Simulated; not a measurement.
# O5Tb2H6, PBE: a self-consistent calculation at fixed positions

Program: an electronic-structure code (development build), plane waves with its own PAW datasets. The cell is a crystal's, with a point defect. It was generated, and needn't be a real material.

## Input

Lengths are in Å, energies in eV and positions fractional. Keys for the starting density, mixing and convergence are left out.

```yaml
crystal:
  lattice:
    - [6.234771, -0.040398, 0.071691]
    - [-3.152371, 5.354909, -0.03698]
    - [0.040914, -0.000748, 3.539717]
  atoms:
    - { symbol: O, position: [0.081094, 0.389372, 0.758841] }
    - { symbol: O, position: [0.695797, 0.088998, 0.245386] }
    - { symbol: O, position: [0.601443, 0.686282, 0.741818] }
    - { symbol: O, position: [0.913231, 0.606029, 0.251758] }
    - { symbol: O, position: [0.314965, 0.915549, 0.75272] }
    - { symbol: Tb, position: [0.331731, 0.663077, 0.249898] }
    - { symbol: Tb, position: [0.665913, 0.336074, 0.751606] }
    - { symbol: H, position: [0.274745, 0.144959, 0.243265] }
    - { symbol: H, position: [0.132132, 0.272142, 0.749329] }
    - { symbol: H, position: [0.86233, 0.13829, 0.243476] }
    - { symbol: H, position: [0.726115, 0.858033, 0.74925] }
    - { symbol: H, position: [0.868137, 0.725849, 0.259865] }
    - { symbol: H, position: [0.145092, 0.874212, 0.751923] }
kpoints:
  mp_grid: { grid: [4, 4, 5], shift: [0.5, 0.0, 0.5] }
magnetization:
  spin_polarized: false
scf:
  occupations: { method: fermi_dirac }
  lower_state_search: "off"
hamiltonian:
  pseudopotentials: { kind: paw }
  xc: pbe
basis:
  ecutwfc: 420
```

## Result

- Free energy: -22817.3590 eV per cell, -1755.1815 eV per atom (its zero depends on the PAW datasets)
- Energy extrapolated to zero smearing: -22816.5570 eV per cell
- Valence electrons: 74
- k-points at the start of the run: 40
- Spin: not polarised

Electrons near each atom are the smooth valence density's integral over a sphere (radii in Å: O 0.95, Tb 1.40, H 0.66). The spheres may overlap, only waves up to 11 Å⁻¹ are summed, and the values aren't ionic charges.

| Atom | Electrons |
|---|---|
| O 1 | 5.90 |
| O 2 | 5.91 |
| O 3 | 5.89 |
| O 4 | 5.92 |
| O 5 | 5.86 |
| Tb 6 | 16.84 |
| Tb 7 | 16.82 |
| H 8 | 0.56 |
| H 9 | 1.16 |
| H 10 | 1.20 |
| H 11 | 1.12 |
| H 12 | 1.19 |
| H 13 | 1.10 |

Long-wave Fourier components of the smooth valence density, as its integral over the cell times exp(-iG·r), in electrons:

| h k l | d, Å | Re | Im |
|---|---|---|---|
| 1 -1 0 | 5.413 | -21.5 | 2.79 |
| 1 0 0 | 5.352 | -12.8 | 3.28 |
| 0 1 0 | 5.334 | -15.7 | 4.61 |
| 0 0 1 | 3.539 | 0.36 | 4.66 |
| 2 -1 0 | 3.117 | 17.3 | 0.77 |
| 1 -2 0 | 3.106 | 11.7 | -4.44 |
| 1 1 0 | 3.072 | 14.0 | -4.83 |
| 1 -1 1 | 2.990 | 13.8 | 3.80 |
| 1 0 1 | 2.979 | -9.20 | -4.17 |
| 0 1 -1 | 2.949 | -15.6 | 1.06 |
| 0 1 1 | 2.949 | 15.8 | -2.26 |
| 1 -1 -1 | 2.935 | -14.5 | -3.52 |
| 1 0 -1 | 2.925 | 9.47 | 3.76 |
| 2 -2 0 | 2.706 | -14.7 | 3.18 |

This state isn't known to be the ground state.
